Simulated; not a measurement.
# Cd2Al2O8, a composed functional: a self-consistent calculation at fixed positions

Program: an electronic-structure code (development build), plane waves with its own PAW datasets. The cell is a known structure type with other elements put in, then strained and with its atoms displaced. It was generated, and needn't be a real material.

## Input

Lengths are in Å, energies in eV and positions fractional. Keys for the starting density, mixing and convergence are left out.

```yaml
crystal:
  lattice:
    - [2.797688, 4.347227, -0.018074]
    - [2.809334, -4.354808, 0.029016]
    - [-0.013346, 0.037389, -6.921874]
  atoms:
    - { symbol: Cd, position: [0.01623, 0.996087, 0.04086] }
    - { symbol: Cd, position: [0.031936, 0.980809, 0.494336] }
    - { symbol: Al, position: [0.33144, 0.630367, 0.768286] }
    - { symbol: Al, position: [0.615707, 0.34318, 0.261406] }
    - { symbol: O, position: [0.207429, 0.749419, 0.014474] }
    - { symbol: O, position: [0.715394, 0.176684, 0.441339] }
    - { symbol: O, position: [0.799324, 0.283103, 0.031347] }
    - { symbol: O, position: [0.248527, 0.759669, 0.532138] }
    - { symbol: O, position: [0.220244, 0.30315, 0.730836] }
    - { symbol: O, position: [0.788401, 0.714584, 0.220903] }
    - { symbol: O, position: [0.307858, 0.248355, 0.243026] }
    - { symbol: O, position: [0.735815, 0.791348, 0.765523] }
kpoints:
  mp_grid: { grid: [4, 4, 3], shift: [0.0, 0.0, 0.5] }
magnetization:
  spin_polarized: false
scf:
  occupations: { method: fermi_dirac }
  lower_state_search: "off"
hamiltonian:
  pseudopotentials: { kind: paw }
  xc: { exchange: { slater: 0.89, b88: 0.11 }, correlation: pbe }
basis:
  ecutwfc: 420
```

## Result

- Free energy: -21563.7263 eV per cell, -1796.9772 eV per atom (its zero depends on the PAW datasets)
- Energy extrapolated to zero smearing: -21563.4756 eV per cell
- Valence electrons: 94
- k-points at the start of the run: 26
- Spin: not polarised

Electrons near each atom are the smooth valence density's integral over a sphere (radii in Å: Cd 1.40, Al 1.40, O 0.95). The spheres may overlap, only waves up to 11 Å⁻¹ are summed, and the values aren't ionic charges.

| Atom | Electrons |
|---|---|
| Cd 1 | 19.28 |
| Cd 2 | 18.90 |
| Al 3 | 3.99 |
| Al 4 | 5.44 |
| O 5 | 5.44 |
| O 6 | 5.45 |
| O 7 | 5.33 |
| O 8 | 5.47 |
| O 9 | 5.62 |
| O 10 | 5.60 |
| O 11 | 5.78 |
| O 12 | 5.40 |

Long-wave Fourier components of the smooth valence density, as its integral over the cell times exp(-iG·r), in electrons:

| h k l | d, Å | Re | Im |
|---|---|---|---|
| 0 0 1 | 6.921 | 0.96 | -7.82 |
| 0 1 0 | 4.719 | 31.3 | 2.72 |
| 1 0 0 | 4.707 | 32.7 | -5.26 |
| 1 -1 0 | 4.351 | 29.2 | -6.93 |
| 0 1 -1 | 3.916 | 0.96 | 4.29 |
| 1 0 1 | 3.897 | 7.61 | 0.40 |
| 1 0 -1 | 3.888 | -0.68 | 6.41 |
| 0 1 1 | 3.883 | -8.43 | -4.56 |
| 1 -1 1 | 3.702 | -9.02 | -1.53 |
| 1 -1 -1 | 3.666 | 10.7 | 3.22 |
| 0 0 2 | 3.461 | 23.7 | -9.56 |
| 1 1 0 | 2.804 | 24.6 | 2.65 |
| 0 1 -2 | 2.803 | 23.4 | 6.70 |
| 1 0 2 | 2.792 | 21.0 | -11.7 |

This state isn't known to be the ground state.
